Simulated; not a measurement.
# Bi4Pt2F8, r2SCAN: a self-consistent calculation at fixed positions

Program: an electronic-structure code (development build), plane waves with its own PAW datasets. The cell is a known structure type with other elements put in, at an estimated volume, with no exact symmetry. It was generated, and needn't be a real material.

## Input

Lengths are in Å, energies in eV and positions fractional. Keys for the starting density, mixing and convergence are left out.

```yaml
crystal:
  lattice:
    - [-0.00188855, 0.01469019, 6.32894462]
    - [4.51656852, -4.33253557, 3.15237561]
    - [4.52573414, 4.33981264, -3.15513083]
  atoms:
    - { symbol: Bi, position: [0.310894, 0.858706, 0.476365] }
    - { symbol: Bi, position: [0.154029, 0.521394, 0.838338] }
    - { symbol: Bi, position: [0.683532, 0.107562, 0.519493] }
    - { symbol: Bi, position: [0.812079, 0.522891, 0.163911] }
    - { symbol: Pt, position: [0.134975, 0.9944, 0.964903] }
    - { symbol: Pt, position: [0.681461, 0.032362, 0.031141] }
    - { symbol: F, position: [0.271879, 0.065785, 0.330867] }
    - { symbol: F, position: [0.378333, 0.685979, 0.148844] }
    - { symbol: F, position: [0.043195, 0.896937, 0.718284] }
    - { symbol: F, position: [0.940157, 0.314039, 0.900415] }
    - { symbol: F, position: [0.754371, 0.682066, 0.893563] }
    - { symbol: F, position: [0.827755, 0.88904, 0.32025] }
    - { symbol: F, position: [0.571284, 0.322616, 0.123841] }
    - { symbol: F, position: [0.437233, 0.12088, 0.680455] }
kpoints:
  mp_grid: { grid: [4, 3, 3], shift: [0.5, 0.0, 0.0] }
magnetization:
  spin_polarized: false
scf:
  occupations: { method: fermi_dirac, width: 0.0563 }
  lower_state_search: "off"
hamiltonian:
  pseudopotentials: { kind: paw }
  xc: r2scan
basis:
  ecutwfc: 500
```

## Result

- Free energy: -81178.5121 eV per cell, -5798.4652 eV per atom (its zero depends on the PAW datasets)
- Energy extrapolated to zero smearing: -81178.4657 eV per cell
- Valence electrons: 152
- k-points at the start of the run: 18
- Spin: not polarised

Electrons near each atom are the smooth valence density's integral over a sphere (radii in Å: Bi 1.40, Pt 1.40, F 0.96). The spheres may overlap, only waves up to 11 Å⁻¹ are summed, and the values aren't ionic charges.

| Atom | Electrons |
|---|---|
| Bi 1 | 13.18 |
| Bi 2 | 12.57 |
| Bi 3 | 12.85 |
| Bi 4 | 12.60 |
| Pt 5 | 17.69 |
| Pt 6 | 17.04 |
| F 7 | 6.94 |
| F 8 | 6.73 |
| F 9 | 7.07 |
| F 10 | 6.75 |
| F 11 | 6.72 |
| F 12 | 6.81 |
| F 13 | 6.78 |
| F 14 | 6.75 |

Long-wave Fourier components of the smooth valence density, as its integral over the cell times exp(-iG·r), in electrons:

| h k l | d, Å | Re | Im |
|---|---|---|---|
| 0 0 1 | 6.270 | 28.3 | -1.21 |
| 0 1 0 | 6.259 | 34.4 | 3.84 |
| 1 0 -1 | 5.186 | 0.74 | -4.00 |
| 1 1 0 | 5.184 | 4.41 | 3.12 |
| 1 0 0 | 5.127 | 3.61 | 5.67 |
| 1 1 -1 | 5.104 | 10.7 | 0.32 |
| 0 1 1 | 4.521 | -10.1 | -1.58 |
| 0 1 -1 | 4.343 | -17.2 | -3.51 |
| 1 1 1 | 3.392 | -8.75 | -8.53 |
| 1 -1 -1 | 3.390 | 13.1 | 5.66 |
| 1 0 -2 | 3.387 | -23.5 | -17.4 |
| 1 2 0 | 3.382 | 23.9 | 14.8 |
| 1 0 1 | 3.337 | 24.1 | 22.7 |
| 1 -1 0 | 3.335 | -16.3 | -11.8 |

This state isn't known to be the ground state.
